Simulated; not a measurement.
# O3Na2Tl2, r2SCAN: a self-consistent calculation at fixed positions

Program: an electronic-structure code (development build), plane waves with its own PAW datasets. The cell is a crystal's, with a point defect. It was generated, and needn't be a real material.

## Input

Lengths are in Å, energies in eV and positions fractional. Keys for the starting density, mixing and convergence are left out.

```yaml
crystal:
  lattice:
    - [5.111949, 3.060429, -0.105476]
    - [-1.708063, 3.067495, -0.004669]
    - [-0.080713, -2.100448, 5.328909]
  atoms:
    - { symbol: O, position: [0.122822, 0.359373, 0.748198] }
    - { symbol: O, position: [0.627647, 0.880184, 0.754982] }
    - { symbol: O, position: [0.862384, 0.594479, 0.238145] }
    - { symbol: Na, position: [0.254054, 0.754888, 0.503024] }
    - { symbol: Na, position: [0.758245, 0.269231, 0.50849] }
    - { symbol: Tl, position: [0.003568, 0.999407, 0.001357] }
    - { symbol: Tl, position: [0.500995, 0.490074, 0.005435] }
kpoints:
  mp_grid: { grid: [3, 5, 4], shift: [0.0, 0.5, 0.5] }
magnetization:
  spin_polarized: false
scf:
  occupations: { method: fermi_dirac }
  lower_state_search: "off"
hamiltonian:
  pseudopotentials: { kind: paw }
  xc: r2scan
basis:
  ecutwfc: 500
```

## Result

- Free energy: -27599.0483 eV per cell, -3942.7212 eV per atom (its zero depends on the PAW datasets)
- Energy extrapolated to zero smearing: -27599.0151 eV per cell
- Valence electrons: 62
- k-points at the start of the run: 30
- Spin: not polarised

Electrons near each atom are the smooth valence density's integral over a sphere (radii in Å: O 0.95, Na 1.40, Tl 1.40). The spheres may overlap, only waves up to 11 Å⁻¹ are summed, and the values aren't ionic charges.

| Atom | Electrons |
|---|---|
| O 1 | 5.57 |
| O 2 | 5.59 |
| O 3 | 5.56 |
| Na 4 | 8.37 |
| Na 5 | 8.42 |
| Tl 6 | 11.18 |
| Tl 7 | 11.26 |

Long-wave Fourier components of the smooth valence density, as its integral over the cell times exp(-iG·r), in electrons:

| h k l | d, Å | Re | Im |
|---|---|---|---|
| 1 0 0 | 5.813 | 4.04 | 4.24 |
| 0 0 1 | 5.306 | 5.25 | 5.76 |
| 1 0 -1 | 4.430 | -3.88 | 3.31 |
| 1 0 1 | 3.552 | 3.20 | -2.72 |
| 0 1 -1 | 3.334 | -2.88 | -4.78 |
| 0 1 0 | 3.330 | -4.15 | 1.95 |
| 1 1 -1 | 3.021 | 1.11 | 6.33 |
| 1 -1 0 | 2.940 | 0.10 | 3.44 |
| 2 0 0 | 2.906 | -0.48 | -3.88 |
| 1 1 0 | 2.841 | 13.1 | -2.80 |
| 2 0 -1 | 2.821 | 12.8 | -0.96 |
| 1 -1 1 | 2.778 | 12.7 | -0.39 |
| 0 0 2 | 2.653 | 12.4 | -2.11 |
| 1 0 -2 | 2.641 | -3.04 | -3.04 |

This state isn't known to be the ground state.
